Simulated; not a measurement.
# GeLiMgAu, r2SCAN: a self-consistent calculation at fixed positions

Program: an electronic-structure code (development build), plane waves with its own PAW datasets. The cell is a known structure type with other elements put in, then strained and with its atoms displaced. It was generated, and needn't be a real material.

## Input

Lengths are in Å, energies in eV and positions fractional. Keys for the starting density, mixing and convergence are left out.

```yaml
crystal:
  lattice:
    - [-0.058396, 3.13746, 3.250595]
    - [3.104116, -0.054386, 3.246585]
    - [3.03362, 3.062955, 0.016109]
  atoms:
    - { symbol: Ge, position: [0.006939, 0.999069, 0.987165] }
    - { symbol: Li, position: [0.751029, 0.739529, 0.75076] }
    - { symbol: Mg, position: [0.528364, 0.484687, 0.504456] }
    - { symbol: Au, position: [0.231442, 0.252095, 0.251718] }
kpoints:
  mp_grid: { grid: [5, 5, 5], shift: [0.5, 0.0, 0.5] }
magnetization:
  spin_polarized: false
scf:
  occupations: { method: gaussian, width: 0.113 }
  lower_state_search: "off"
hamiltonian:
  pseudopotentials: { kind: paw }
  xc: r2scan
basis:
  ecutwfc: 500
```

## Result

- Free energy: -19599.3448 eV per cell, -4899.8362 eV per atom (its zero depends on the PAW datasets)
- Energy extrapolated to zero smearing: -19599.3430 eV per cell
- Valence electrons: 46
- k-points at the start of the run: 63
- Spin: not polarised

Electrons near each atom are the smooth valence density's integral over a sphere (radii in Å: Ge 1.40, Li 1.40, Mg 1.40, Au 1.40). The spheres may overlap, only waves up to 11 Å⁻¹ are summed, and the values aren't ionic charges.

| Atom | Electrons |
|---|---|
| Ge 1 | 13.01 |
| Li 2 | 2.83 |
| Mg 3 | 9.11 |
| Au 4 | 18.05 |

Long-wave Fourier components of the smooth valence density, as its integral over the cell times exp(-iG·r), in electrons:

| h k l | d, Å | Re | Im |
|---|---|---|---|
| 1 0 0 | 3.696 | 4.82 | -10.7 |
| 0 1 0 | 3.689 | 2.80 | -12.3 |
| 1 1 1 | 3.601 | 1.92 | 12.7 |
| 0 0 1 | 3.577 | 2.86 | -10.3 |
| 1 1 0 | 3.240 | 3.05 | -2.38 |
| 1 0 1 | 3.125 | 3.00 | -2.39 |
| 0 1 1 | 3.096 | 3.08 | 1.52 |
| 2 1 1 | 2.257 | 23.7 | 0.08 |
| 1 -1 0 | 2.247 | 23.7 | -1.08 |
| 1 2 1 | 2.243 | 23.9 | 1.15 |
| 0 1 -1 | 2.242 | 23.9 | 0.27 |
| 1 0 -1 | 2.234 | 23.7 | -0.83 |
| 1 1 2 | 2.155 | 22.9 | 0.83 |
| 2 1 0 | 1.948 | 0.23 | 5.89 |

This state isn't known to be the ground state.
